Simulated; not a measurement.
# TiHf2, a composed functional: a self-consistent calculation at fixed positions

Program: an electronic-structure code (development build), plane waves with its own PAW datasets. The cell is a known structure type with other elements put in, at an estimated volume. It was generated, and needn't be a real material.

## Input

Lengths are in Å, energies in eV and positions fractional. Keys for the starting density, mixing and convergence are left out.

```yaml
crystal:
  lattice:
    - [0.0, 3.218594, 0.0]
    - [3.218594, 0.0, 0.0]
    - [1.609297, 1.609297, -5.475371]
  atoms:
    - { symbol: Ti, position: [0.0, 0.0, 0.0], spin: 1.0 }
    - { symbol: Hf, position: [0.33, 0.33, 0.34], spin: 0.0 }
    - { symbol: Hf, position: [0.67, 0.67, 0.66], spin: 0.0 }
kpoints:
  mp_grid: { grid: [6, 6, 4], shift: [0, 0, 0] }
magnetization:
  spin_polarized: true
scf:
  occupations: { method: fermi_dirac }
hamiltonian:
  pseudopotentials: { kind: paw }
  xc:
    exchange: pbe
    correlation: pbe
    exx: { coeff: 0.259, omega: 0.131 }
basis:
  ecutwfc: 420
```

## Result

- Free energy: -33941.2336 eV per cell, -11313.7445 eV per atom (its zero depends on the PAW datasets)
- Energy extrapolated to zero smearing: -33941.2099 eV per cell
- Valence electrons: 64
- k-points at the start of the run: 47
- Spin: collinear
- Total spin moment of the cell: about 3.5 μB

Electrons near each atom are the smooth valence density's integral over a sphere (radii in Å: Ti 1.40, Hf 1.40). The spheres may overlap, only waves up to 11 Å⁻¹ are summed, and the values aren't ionic charges. The spin moments are the program's own, from other spheres that don't overlap.

| Atom | Electrons | Spin moment, μB |
|---|---|---|
| Ti 1 | 10.97 | 1.69 |
| Hf 2 | 24.22 | 0.35 |
| Hf 3 | 24.22 | 0.35 |

Long-wave Fourier components of the smooth valence density, as its integral over the cell times exp(-iG·r), in electrons:

| h k l | d, Å | Re | Im |
|---|---|---|---|
| 0 0 1 | 5.475 | -14.2 | 0.00 |
| 0 1 0 | 3.088 | -9.59 | 0.00 |
| 0 1 1 | 3.088 | -9.59 | 0.00 |
| 1 0 0 | 3.088 | -9.59 | 0.00 |
| 1 0 1 | 3.088 | -9.59 | 0.00 |
| 0 0 2 | 2.738 | -7.07 | 0.00 |
| 0 1 2 | 2.414 | 35.2 | 0.00 |
| 0 1 -1 | 2.414 | 35.2 | 0.00 |
| 1 0 2 | 2.414 | 35.2 | 0.00 |
| 1 0 -1 | 2.414 | 35.2 | 0.00 |
| 1 1 1 | 2.276 | 33.4 | 0.00 |
| 1 -1 0 | 2.276 | 33.4 | 0.00 |
| 1 1 0 | 2.102 | -8.53 | 0.00 |
| 1 1 2 | 2.102 | -8.53 | 0.00 |

This state isn't known to be the ground state.
